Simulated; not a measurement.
# In2Ag2La2, r2SCAN: a self-consistent calculation at fixed positions

Program: an electronic-structure code (development build), plane waves with its own PAW datasets. The cell is a known structure type with other elements put in, at an estimated volume. It was generated, and needn't be a real material.

## Input

Lengths are in Å, energies in eV and positions fractional. Keys for the starting density, mixing and convergence are left out.

```yaml
crystal:
  lattice:
    - [2.356083, 4.080855, 0.0]
    - [-2.356083, 4.080855, 0.0]
    - [0.0, 0.0, 8.162743]
  atoms:
    - { symbol: In, position: [0.3333, 0.3334, 0.4582] }
    - { symbol: In, position: [0.6666, 0.6667, 0.9582] }
    - { symbol: Ag, position: [0.3333, 0.3334, 0.0014] }
    - { symbol: Ag, position: [0.6666, 0.6667, 0.5014] }
    - { symbol: La, position: [0.0, 0.0, 0.25] }
    - { symbol: La, position: [0.0, 0.0, 0.75] }
kpoints:
  mp_grid: { grid: [5, 5, 3], shift: [0.0, 0.0, 0.0] }
magnetization:
  spin_polarized: false
scf:
  occupations: { method: fermi_dirac }
  lower_state_search: "off"
hamiltonian:
  pseudopotentials: { kind: paw }
  xc: r2scan
basis:
  ecutwfc: 500
```

## Result

- Free energy: -38963.5225 eV per cell, -6493.9204 eV per atom (its zero depends on the PAW datasets)
- Energy extrapolated to zero smearing: -38963.3954 eV per cell
- Valence electrons: 86
- k-points at the start of the run: 24
- Spin: not polarised

Electrons near each atom are the smooth valence density's integral over a sphere (radii in Å: In 1.40, Ag 1.40, La 1.40). The spheres may overlap, only waves up to 11 Å⁻¹ are summed, and the values aren't ionic charges.

| Atom | Electrons |
|---|---|
| In 1 | 11.66 |
| In 2 | 11.66 |
| Ag 3 | 18.19 |
| Ag 4 | 18.19 |
| La 5 | 8.15 |
| La 6 | 8.15 |

Long-wave Fourier components of the smooth valence density, as the integral over the cell of the density times exp(-iG·r), in electrons:

| h k l | d, Å | Re | Im |
|---|---|---|---|
| 0 0 2 | 4.081 | 34.6 | 9.07 |
| 1 0 0 | 4.081 | -12.6 | -0.01 |
| 0 1 0 | 4.081 | -12.6 | 0.01 |
| 1 1 0 | 4.081 | -12.6 | 0.00 |
| 1 0 1 | 3.650 | -4.25 | -9.98 |
| 1 0 -1 | 3.650 | 4.26 | -9.97 |
| 0 1 1 | 3.650 | -4.26 | -9.97 |
| 0 1 -1 | 3.650 | 4.25 | -9.98 |
| 1 1 1 | 3.650 | 4.25 | 9.98 |
| 1 1 -1 | 3.650 | -4.25 | 9.98 |
| 0 1 2 | 2.886 | -25.9 | -3.46 |
| 0 1 -2 | 2.886 | -25.9 | 3.46 |
| 1 0 2 | 2.886 | -25.9 | -3.46 |
| 1 0 -2 | 2.886 | -25.9 | 3.46 |

This state isn't known to be the ground state.
